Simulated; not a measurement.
# H4P2N8Cs2, r2SCAN: a self-consistent calculation at fixed positions

Program: an electronic-structure code (development build), plane waves with its own PAW datasets. The cell is a known structure type with other elements put in, then strained and with its atoms displaced. It was generated, and needn't be a real material.

## Input

Lengths are in Å, energies in eV and positions fractional. Keys for the starting density, mixing and convergence are left out.

```yaml
crystal:
  lattice:
    - [8.164952, -0.00444, -0.089026]
    - [-0.003578, 6.582041, -0.041985]
    - [-1.58811, -0.029811, 4.877964]
  atoms:
    - { symbol: H, position: [0.35406, 0.73254, 0.197474] }
    - { symbol: H, position: [0.646807, 0.256597, 0.811961] }
    - { symbol: P, position: [0.233377, 0.753181, 0.514505] }
    - { symbol: P, position: [0.758067, 0.239026, 0.480118] }
    - { symbol: H, position: [0.015015, 0.510254, 0.524343] }
    - { symbol: H, position: [0.002799, 0.000894, 0.498678] }
    - { symbol: "N", position: [0.325848, 0.75825, 0.842567] }
    - { symbol: "N", position: [0.670203, 0.26546, 0.151823] }
    - { symbol: "N", position: [0.394299, 0.759002, 0.384059] }
    - { symbol: "N", position: [0.606075, 0.240639, 0.634861] }
    - { symbol: Cs, position: [0.252593, 0.262377, 0.019626] }
    - { symbol: Cs, position: [0.726793, 0.750543, 0.95722] }
    - { symbol: "N", position: [0.120302, 0.954319, 0.399835] }
    - { symbol: "N", position: [0.868413, 0.431976, 0.595999] }
    - { symbol: "N", position: [0.147501, 0.548679, 0.424983] }
    - { symbol: "N", position: [0.861006, 0.044122, 0.578444] }
kpoints:
  mp_grid: { grid: [3, 3, 4], shift: [0.5, 0.0, 0.0] }
magnetization:
  spin_polarized: false
scf:
  occupations: { method: fermi_dirac }
  lower_state_search: "off"
hamiltonian:
  pseudopotentials: { kind: paw }
  xc: r2scan
basis:
  ecutwfc: 500
```

## Result

- Free energy: -16022.3109 eV per cell, -1001.3944 eV per atom (its zero depends on the PAW datasets)
- Energy extrapolated to zero smearing: -16022.1579 eV per cell
- Valence electrons: 72
- k-points at the start of the run: 19
- Spin: not polarised

Electrons near each atom are the smooth valence density's integral over a sphere (radii in Å: H 0.66, P 1.39, N 1.02, Cs 1.40). The spheres may overlap, only waves up to 11 Å⁻¹ are summed, and the values aren't ionic charges.

| Atom | Electrons |
|---|---|
| H 1 | 1.17 |
| H 2 | 1.31 |
| P 3 | 8.32 |
| P 4 | 8.39 |
| H 5 | 0.60 |
| H 6 | 0.71 |
| N 7 | 4.79 |
| N 8 | 4.78 |
| N 9 | 5.18 |
| N 10 | 5.20 |
| Cs 11 | 6.69 |
| Cs 12 | 6.68 |
| N 13 | 4.92 |
| N 14 | 4.90 |
| N 15 | 5.03 |
| N 16 | 4.98 |

Long-wave Fourier components of the smooth valence density, as its integral over the cell times exp(-iG·r), in electrons:

| h k l | d, Å | Re | Im |
|---|---|---|---|
| 1 0 0 | 7.736 | 0.72 | -0.14 |
| 0 1 0 | 6.582 | 0.32 | -0.40 |
| 1 -1 0 | 5.025 | -13.1 | 1.70 |
| 1 1 0 | 5.000 | 13.8 | 0.17 |
| 1 0 -1 | 4.878 | -3.44 | 0.57 |
| 0 0 1 | 4.860 | -12.3 | 1.22 |
| 1 1 -1 | 3.937 | -15.7 | 0.19 |
| 0 1 -1 | 3.934 | -1.84 | -0.04 |
| 1 -1 -1 | 3.901 | 16.1 | -0.01 |
| 0 1 1 | 3.886 | -0.46 | -0.58 |
| 2 0 0 | 3.868 | -17.1 | -1.58 |
| 2 0 -1 | 3.648 | -0.59 | -0.59 |
| 1 0 1 | 3.626 | -14.7 | -0.14 |
| 2 -1 0 | 3.342 | 9.21 | 0.39 |

This state isn't known to be the ground state.
